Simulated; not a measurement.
# Hg3Se3, PBE: a self-consistent calculation at fixed positions

Program: an electronic-structure code (development build), plane waves with its own PAW datasets. The cell is a known structure type with other elements put in, at an estimated volume. It was generated, and needn't be a real material.

## Input

Lengths are in Å, energies in eV and positions fractional. Keys for the starting density, mixing and convergence are left out.

```yaml
crystal:
  lattice:
    - [4.30199, 0.0, 0.0]
    - [-2.150995, 3.725638, 0.0]
    - [0.0, 0.0, 9.858296]
  atoms:
    - { symbol: Hg, position: [0.33333, 0.33333, 0.0] }
    - { symbol: Hg, position: [0.66667, 0.0, 0.66667] }
    - { symbol: Hg, position: [0.0, 0.66667, 0.33333] }
    - { symbol: Se, position: [0.33333, 0.33333, 0.5] }
    - { symbol: Se, position: [0.66667, 0.0, 0.16667] }
    - { symbol: Se, position: [0.0, 0.66667, 0.83333] }
kpoints:
  mp_grid: { grid: [5, 5, 2], shift: [0.0, 0.0, 0.0] }
magnetization:
  spin_polarized: false
scf:
  occupations: { method: fermi_dirac }
  lower_state_search: "off"
hamiltonian:
  pseudopotentials: { kind: paw }
  xc: pbe
basis:
  ecutwfc: 420
```

## Result

- Free energy: -57847.7996 eV per cell, -9641.2999 eV per atom (its zero depends on the PAW datasets)
- Energy extrapolated to zero smearing: -57847.7388 eV per cell
- Valence electrons: 108
- k-points at the start of the run: 10
- Spin: not polarised

Electrons near each atom are the smooth valence density's integral over a sphere (radii in Å: Hg 1.40, Se 1.40). The spheres may overlap, only waves up to 11 Å⁻¹ are summed, and the values aren't ionic charges.

| Atom | Electrons |
|---|---|
| Hg 1 | 18.41 |
| Hg 2 | 18.41 |
| Hg 3 | 18.41 |
| Se 4 | 14.81 |
| Se 5 | 14.81 |
| Se 6 | 14.81 |

Long-wave Fourier components of the smooth valence density, as its integral over the cell times exp(-iG·r), in electrons:

| h k l | d, Å | Re | Im |
|---|---|---|---|
| 0 1 -1 | 3.485 | -3.10 | -5.38 |
| 1 0 1 | 3.485 | -3.10 | -5.38 |
| 1 -1 -1 | 3.485 | 6.21 | 0.00 |
| 0 0 3 | 3.286 | 5.80 | 0.00 |
| 0 1 2 | 2.972 | -34.7 | -60.1 |
| 1 0 -2 | 2.972 | -34.7 | -60.1 |
| 1 -1 2 | 2.972 | 69.4 | 0.00 |
| 1 1 0 | 2.151 | -25.5 | 44.2 |
| 1 -2 0 | 2.151 | -25.5 | 44.2 |
| 2 -1 0 | 2.151 | -25.5 | -44.2 |
| 0 1 -4 | 2.055 | -24.1 | -41.8 |
| 1 0 4 | 2.055 | -24.1 | -41.8 |
| 1 -1 -4 | 2.055 | 48.3 | 0.00 |
| 0 2 1 | 1.830 | 0.55 | -0.95 |

This state isn't known to be the ground state.
